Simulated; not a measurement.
# Ga4O12Fe4, PBE +U: a self-consistent calculation at fixed positions

Program: an electronic-structure code (development build), plane waves with its own PAW datasets. The cell is a known structure type with other elements put in, at an estimated volume. It was generated, and needn't be a real material.

## Input

Lengths are in Å, energies in eV and positions fractional. Keys for the starting density, mixing and convergence are left out.

```yaml
crystal:
  lattice:
    - [2.4263219, 4.20250776, 0.0]
    - [-4.85264379, 8.40501551, 0.0]
    - [0.0, -2.80167217, 5.06522408]
  atoms:
    - { symbol: Ga, position: [0.25, 0.125, 0.75] }
    - { symbol: Ga, position: [0.25, 0.625, 0.75] }
    - { symbol: Ga, position: [0.75, 0.375, 0.25] }
    - { symbol: Ga, position: [0.75, 0.875, 0.25] }
    - { symbol: O, position: [0.95, 0.125, 0.75] }
    - { symbol: O, position: [0.95, 0.625, 0.75] }
    - { symbol: O, position: [0.55, 0.475, 0.75] }
    - { symbol: O, position: [0.55, 0.975, 0.75] }
    - { symbol: O, position: [0.25, 0.275, 0.75] }
    - { symbol: O, position: [0.25, 0.775, 0.75] }
    - { symbol: O, position: [0.05, 0.375, 0.25] }
    - { symbol: O, position: [0.05, 0.875, 0.25] }
    - { symbol: O, position: [0.45, 0.025, 0.25] }
    - { symbol: O, position: [0.45, 0.525, 0.25] }
    - { symbol: O, position: [0.75, 0.225, 0.25] }
    - { symbol: O, position: [0.75, 0.725, 0.25] }
    - { symbol: Fe, position: [0.0, 0.0, 0.0] }
    - { symbol: Fe, position: [0.0, 0.5, 0.0] }
    - { symbol: Fe, position: [0.5, 0.25, 0.5] }
    - { symbol: Fe, position: [0.5, 0.75, 0.5] }
kpoints:
  mp_grid: { grid: [5, 3, 4], shift: [0.0, 0.0, 0.0] }
magnetization:
  spin_polarized: true
scf:
  occupations: { method: fermi_dirac }
hamiltonian:
  pseudopotentials: { kind: paw }
  xc: pbe
  hubbard:
    projectors: all-electron-ortho-atomic
    sites: [{ species: Fe, l: d, u_eff: 2.97 }]
basis:
  ecutwfc: 420
```

## Result

- Free energy: -39822.3617 eV per cell, -1991.1181 eV per atom (its zero depends on the PAW datasets)
- Energy extrapolated to zero smearing: -39822.3602 eV per cell
- Valence electrons: 188
- k-points at the start of the run: 31
- Spin: collinear
- Total spin moment of the cell: about 0.0 μB

Electrons near each atom are the smooth valence density's integral over a sphere (radii in Å: Ga 1.40, O 0.95, Fe 1.40). The spheres may overlap, only waves up to 11 Å⁻¹ are summed, and the values aren't ionic charges. The spin moments are the program's own, from other spheres that don't overlap.

| Atom | Electrons | Spin moment, μB |
|---|---|---|
| Ga 1 | 17.78 | 0.00 |
| Ga 2 | 17.78 | 0.00 |
| Ga 3 | 17.78 | 0.00 |
| Ga 4 | 17.78 | 0.00 |
| O 5 | 6.06 | 0.00 |
| O 6 | 6.06 | 0.00 |
| O 7 | 6.06 | 0.00 |
| O 8 | 6.06 | 0.00 |
| O 9 | 6.06 | 0.00 |
| O 10 | 6.06 | 0.00 |
| O 11 | 6.06 | 0.00 |
| O 12 | 6.06 | 0.00 |
| O 13 | 6.06 | 0.00 |
| O 14 | 6.06 | 0.00 |
| O 15 | 6.06 | 0.00 |
| O 16 | 6.06 | 0.00 |
| Fe 17 | 15.23 | 3.93 |
| Fe 18 | 15.23 | 3.93 |
| Fe 19 | 15.23 | -3.93 |
| Fe 20 | 15.23 | -3.93 |

Long-wave Fourier components of the smooth valence density, as its integral over the cell times exp(-iG·r), in electrons:

| h k l | d, Å | Re | Im |
|---|---|---|---|
| 0 2 -1 | 3.678 | 1.93 | 0.00 |
| 1 0 -1 | 3.678 | 1.93 | 0.00 |
| 1 2 0 | 3.678 | 1.93 | 0.00 |
| 0 2 1 | 2.818 | 84.3 | 0.00 |
| 1 2 -2 | 2.818 | 84.3 | 0.00 |
| 1 0 1 | 2.818 | 84.3 | 0.00 |
| 0 0 2 | 2.533 | -41.0 | 0.00 |
| 1 4 -1 | 2.426 | 48.8 | 0.00 |
| 1 -2 0 | 2.426 | 48.8 | 0.00 |
| 2 2 -1 | 2.426 | 48.8 | 0.00 |
| 1 4 -2 | 2.188 | 34.5 | 0.00 |
| 1 -2 1 | 2.188 | -34.5 | 0.00 |
| 1 -2 -1 | 2.188 | 34.5 | 0.00 |
| 1 4 0 | 2.188 | -34.5 | 0.00 |

This state isn't known to be the ground state.
